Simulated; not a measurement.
# Sr2NBr, r2SCANh: a self-consistent calculation at fixed positions

Program: an electronic-structure code (development build), plane waves with its own PAW datasets. The cell is strained, with displaced atoms. It was generated, and needn't be a real material.

## Input

Lengths are in Å, energies in eV and positions fractional. Keys for the starting density, mixing and convergence are left out.

```yaml
crystal:
  lattice:
    - [3.974443, 0.002383, 0.027129]
    - [-1.985158, 3.394141, -0.018225]
    - [0.048843, -2.273514, 7.321891]
  atoms:
    - { symbol: Sr, position: [0.237349, 0.442737, 0.67814] }
    - { symbol: Sr, position: [0.79797, 0.573057, 0.327217] }
    - { symbol: "N", position: [0.495996, 0.010717, 0.502996] }
    - { symbol: Br, position: [0.027076, 0.00651, 0.010471] }
kpoints:
  mp_grid: { grid: [3, 4, 2], shift: [0, 0, 0] }
magnetization:
  spin_polarized: false
scf:
  occupations: { method: fermi_dirac, width: 0.0255 }
hamiltonian:
  pseudopotentials: { kind: paw }
  xc: r2scanh
basis:
  ecutwfc: 500
```

## Result

The hybrid ran on the mesh above. Its free energy and density were then corrected to a 5×6×3 mesh, by adding the change that an r2SCAN run showed between the two meshes.

- Free energy: -10293.3464 eV per cell, -2573.3366 eV per atom (its zero depends on the PAW datasets)
- Valence electrons: 32
- k-points at the start of the run: 14
- Spin: not polarised

Electrons near each atom are the smooth valence density's integral over a sphere (radii in Å: Sr 1.40, N 1.02, Br 1.40). The spheres may overlap, only waves up to 11 Å⁻¹ are summed, and the values aren't ionic charges.

| Atom | Electrons |
|---|---|
| Sr 1 | 8.11 |
| Sr 2 | 8.11 |
| N 3 | 4.73 |
| Br 4 | 6.16 |

Long-wave Fourier components of the smooth valence density, as the integral over the cell of the density times exp(-iG·r), in electrons:

| h k l | d, Å | Re | Im |
|---|---|---|---|
| 0 0 1 | 7.318 | -6.54 | -0.19 |
| 0 0 2 | 3.659 | 1.39 | -0.46 |
| 1 0 0 | 3.396 | 1.46 | -0.94 |
| 1 -1 0 | 3.380 | 1.77 | -0.98 |
| 0 1 -1 | 3.357 | 0.11 | 0.26 |
| 1 -1 1 | 3.285 | -2.74 | 0.40 |
| 1 0 -1 | 3.266 | -2.60 | 0.74 |
| 0 1 0 | 3.241 | -2.17 | 0.07 |
| 1 0 1 | 2.924 | 13.4 | -1.52 |
| 0 1 -2 | 2.891 | 13.9 | 0.02 |
| 1 -1 -1 | 2.890 | 13.1 | -0.06 |
| 1 -1 2 | 2.720 | 4.44 | -1.29 |
| 1 0 -2 | 2.690 | 4.60 | -0.70 |
| 0 1 1 | 2.682 | 5.32 | -0.39 |

This state isn't known to be the ground state.
